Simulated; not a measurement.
# Cs2Cd2Br6, a composed functional: a self-consistent calculation at fixed positions

Program: an electronic-structure code (development build), plane waves with its own PAW datasets. The cell is strained, with displaced atoms. It was generated, and needn't be a real material.

## Input

Lengths are in Å, energies in eV and positions fractional. Keys for the starting density, mixing and convergence are left out.

```yaml
crystal:
  lattice:
    - [3.83676, 6.59754, 0.042387]
    - [-3.812885, 6.583756, -0.020851]
    - [0.055169, 0.010847, 6.743679]
  atoms:
    - { symbol: Cs, position: [0.344029, 0.360527, 0.641201] }
    - { symbol: Cs, position: [0.671094, 0.653411, 0.133867] }
    - { symbol: Cd, position: [0.009538, 0.014187, 0.391282] }
    - { symbol: Cd, position: [0.997517, 0.001149, 0.884935] }
    - { symbol: Br, position: [0.341881, 0.84122, 0.644798] }
    - { symbol: Br, position: [0.191716, 0.130059, 0.124862] }
    - { symbol: Br, position: [0.846894, 0.33129, 0.622039] }
    - { symbol: Br, position: [0.672699, 0.179357, 0.162868] }
    - { symbol: Br, position: [0.819125, 0.851149, 0.607461] }
    - { symbol: Br, position: [0.195, 0.64728, 0.132744] }
kpoints:
  mp_grid: { grid: [3, 3, 3], shift: [0.0, 0.5, 0.5] }
magnetization:
  spin_polarized: false
scf:
  occupations: { method: cold, width: 0.0289 }
  lower_state_search: "off"
hamiltonian:
  pseudopotentials: { kind: paw }
  xc: { exchange: slater, correlation: lda }
basis:
  ecutwfc: 420
```

## Result

- Free energy: -43420.8326 eV per cell, -4342.0833 eV per atom (its zero depends on the PAW datasets)
- Energy extrapolated to zero smearing: -43420.8326 eV per cell
- Valence electrons: 100
- k-points at the start of the run: 14
- Spin: not polarised

Electrons near each atom are the smooth valence density's integral over a sphere (radii in Å: Cs 1.40, Cd 1.40, Br 1.40). The spheres may overlap, only waves up to 11 Å⁻¹ are summed, and the values aren't ionic charges.

| Atom | Electrons |
|---|---|
| Cs 1 | 6.66 |
| Cs 2 | 6.66 |
| Cd 3 | 18.69 |
| Cd 4 | 18.59 |
| Br 5 | 6.05 |
| Br 6 | 6.08 |
| Br 7 | 6.08 |
| Br 8 | 6.06 |
| Br 9 | 6.04 |
| Br 10 | 6.03 |

Long-wave Fourier components of the smooth valence density, as its integral over the cell times exp(-iG·r), in electrons:

| h k l | d, Å | Re | Im |
|---|---|---|---|
| 0 0 1 | 6.743 | -1.49 | -0.41 |
| 1 0 0 | 6.626 | 33.0 | -1.10 |
| 0 1 0 | 6.605 | 34.6 | -1.69 |
| 1 1 0 | 6.591 | 37.3 | -3.20 |
| 1 0 1 | 4.764 | -0.01 | -0.26 |
| 0 1 -1 | 4.749 | -0.57 | 1.54 |
| 1 1 1 | 4.721 | -2.20 | -0.45 |
| 1 1 -1 | 4.706 | 2.07 | -0.14 |
| 0 1 1 | 4.689 | -1.39 | 2.42 |
| 1 0 -1 | 4.689 | -2.07 | -1.63 |
| 1 -1 0 | 3.824 | 30.9 | 1.53 |
| 2 1 0 | 3.816 | 30.5 | -4.24 |
| 1 2 0 | 3.804 | 30.4 | -6.85 |
| 0 0 2 | 3.372 | 1.66 | 0.62 |

This state isn't known to be the ground state.
